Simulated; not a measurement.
# Sm3Tb, r2SCAN: a self-consistent calculation at fixed positions

Program: an electronic-structure code (development build), plane waves with its own PAW datasets. The cell is a known structure type with other elements put in, at an estimated volume. It was generated, and needn't be a real material.

## Input

Lengths are in Å, energies in eV and positions fractional. Keys for the starting density, mixing and convergence are left out.

```yaml
crystal:
  lattice:
    - [4.809071, 0.0, 0.0]
    - [0.0, 4.809071, 0.0]
    - [0.0, 0.0, 4.809071]
  atoms:
    - { symbol: Sm, position: [0.0, 0.5, 0.5] }
    - { symbol: Sm, position: [0.5, 0.0, 0.5] }
    - { symbol: Sm, position: [0.5, 0.5, 0.0] }
    - { symbol: Tb, position: [0.0, 0.0, 0.0] }
kpoints:
  mp_grid: { grid: [4, 4, 4], shift: [0.0, 0.0, 0.0] }
magnetization:
  spin_polarized: false
scf:
  occupations: { method: fermi_dirac }
  lower_state_search: standard
hamiltonian:
  pseudopotentials: { kind: paw }
  xc: r2scan
basis:
  ecutwfc: 500
```

## Result

- Free energy: -34709.8224 eV per cell, -8677.4556 eV per atom (its zero depends on the PAW datasets)
- Energy extrapolated to zero smearing: -34709.6069 eV per cell
- Valence electrons: 67
- k-points at the start of the run: 36 (the crystal's symmetry wasn't imposed)
- Spin: not polarised

Electrons near each atom are the smooth valence density's integral over a sphere (radii in Å: Sm 1.40, Tb 1.40). The spheres may overlap, only waves up to 11 Å⁻¹ are summed, and the values aren't ionic charges.

| Atom | Electrons |
|---|---|
| Sm 1 | 13.86 |
| Sm 2 | 13.86 |
| Sm 3 | 13.86 |
| Tb 4 | 16.95 |

Long-wave Fourier components of the smooth valence density, as its integral over the cell times exp(-iG·r), in electrons:

| h k l | d, Å | Re | Im |
|---|---|---|---|
| 0 0 1 | 4.809 | 3.02 | 0.00 |
| 0 1 0 | 4.809 | 3.02 | 0.00 |
| 1 0 0 | 4.809 | 3.02 | 0.00 |
| 0 1 1 | 3.401 | 2.97 | 0.00 |
| 0 1 -1 | 3.401 | 2.96 | 0.00 |
| 1 0 1 | 3.401 | 2.97 | 0.00 |
| 1 0 -1 | 3.401 | 2.97 | 0.00 |
| 1 1 0 | 3.401 | 2.97 | 0.00 |
| 1 -1 0 | 3.401 | 2.96 | 0.00 |
| 1 1 1 | 2.776 | 34.7 | 0.00 |
| 1 1 -1 | 2.776 | 34.7 | 0.00 |
| 1 -1 1 | 2.776 | 34.7 | 0.00 |
| 1 -1 -1 | 2.776 | 34.7 | 0.00 |
| 0 0 2 | 2.405 | 29.8 | 0.00 |

This state isn't known to be the ground state.
